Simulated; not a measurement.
# Cu4Se8, a composed functional: a self-consistent calculation at fixed positions

Program: an electronic-structure code (development build), plane waves with its own PAW datasets. The cell is a known structure type with other elements put in, at an estimated volume. It was generated, and needn't be a real material.

## Input

Lengths are in Å, energies in eV and positions fractional. Keys for the starting density, mixing and convergence are left out.

```yaml
crystal:
  lattice:
    - [5.720219, 0.0, 0.0]
    - [0.0, 5.800222, 0.0]
    - [0.0, 0.0, 7.670294]
  atoms:
    - { symbol: Cu, position: [0.0, 0.0, 0.0] }
    - { symbol: Cu, position: [0.5, 0.0, 0.5] }
    - { symbol: Cu, position: [0.5, 0.5, 0.0] }
    - { symbol: Cu, position: [0.0, 0.5, 0.5] }
    - { symbol: Se, position: [0.39, 0.38, 0.41] }
    - { symbol: Se, position: [0.11, 0.62, 0.91] }
    - { symbol: Se, position: [0.89, 0.12, 0.59] }
    - { symbol: Se, position: [0.61, 0.88, 0.09] }
    - { symbol: Se, position: [0.61, 0.62, 0.59] }
    - { symbol: Se, position: [0.89, 0.38, 0.09] }
    - { symbol: Se, position: [0.11, 0.88, 0.41] }
    - { symbol: Se, position: [0.39, 0.12, 0.91] }
kpoints:
  mp_grid: { grid: [3, 3, 3], shift: [0.0, 0.0, 0.0] }
magnetization:
  spin_polarized: false
scf:
  occupations: { method: fermi_dirac }
  lower_state_search: "off"
hamiltonian:
  pseudopotentials: { kind: paw }
  xc: { exchange: { pbe: 0.46, rpw86: 0.54 }, correlation: pbesol }
basis:
  ecutwfc: 420
```

## Result

- Free energy: -70532.2262 eV per cell, -5877.6855 eV per atom (its zero depends on the PAW datasets)
- Energy extrapolated to zero smearing: -70532.0663 eV per cell
- Valence electrons: 204
- k-points at the start of the run: 8
- Spin: not polarised

Electrons near each atom are the smooth valence density's integral over a sphere (radii in Å: Cu 1.40, Se 1.40). The spheres may overlap, only waves up to 11 Å⁻¹ are summed, and the values aren't ionic charges.

| Atom | Electrons |
|---|---|
| Cu 1 | 18.61 |
| Cu 2 | 18.61 |
| Cu 3 | 18.61 |
| Cu 4 | 18.61 |
| Se 5 | 15.09 |
| Se 6 | 15.09 |
| Se 7 | 15.09 |
| Se 8 | 15.09 |
| Se 9 | 15.09 |
| Se 10 | 15.09 |
| Se 11 | 15.09 |
| Se 12 | 15.09 |

Long-wave Fourier components of the smooth valence density, as the integral over the cell of the density times exp(-iG·r), in electrons:

| h k l | d, Å | Re | Im |
|---|---|---|---|
| 0 0 2 | 3.835 | 106 | 0.00 |
| 1 1 1 | 3.597 | 17.0 | 0.00 |
| 1 1 -1 | 3.597 | 17.0 | 0.00 |
| 1 -1 1 | 3.597 | 17.0 | 0.00 |
| 1 -1 -1 | 3.597 | 17.0 | 0.00 |
| 1 0 2 | 3.186 | 51.7 | 0.00 |
| 1 0 -2 | 3.186 | -51.7 | 0.00 |
| 0 2 0 | 2.900 | 62.7 | 0.00 |
| 2 0 0 | 2.860 | 72.8 | 0.00 |
| 1 1 2 | 2.792 | -39.5 | 0.00 |
| 1 1 -2 | 2.792 | 39.5 | 0.00 |
| 1 -1 2 | 2.792 | 39.5 | 0.00 |
| 1 -1 -2 | 2.792 | -39.5 | 0.00 |
| 0 2 1 | 2.713 | 43.5 | 0.00 |

This state isn't known to be the ground state.
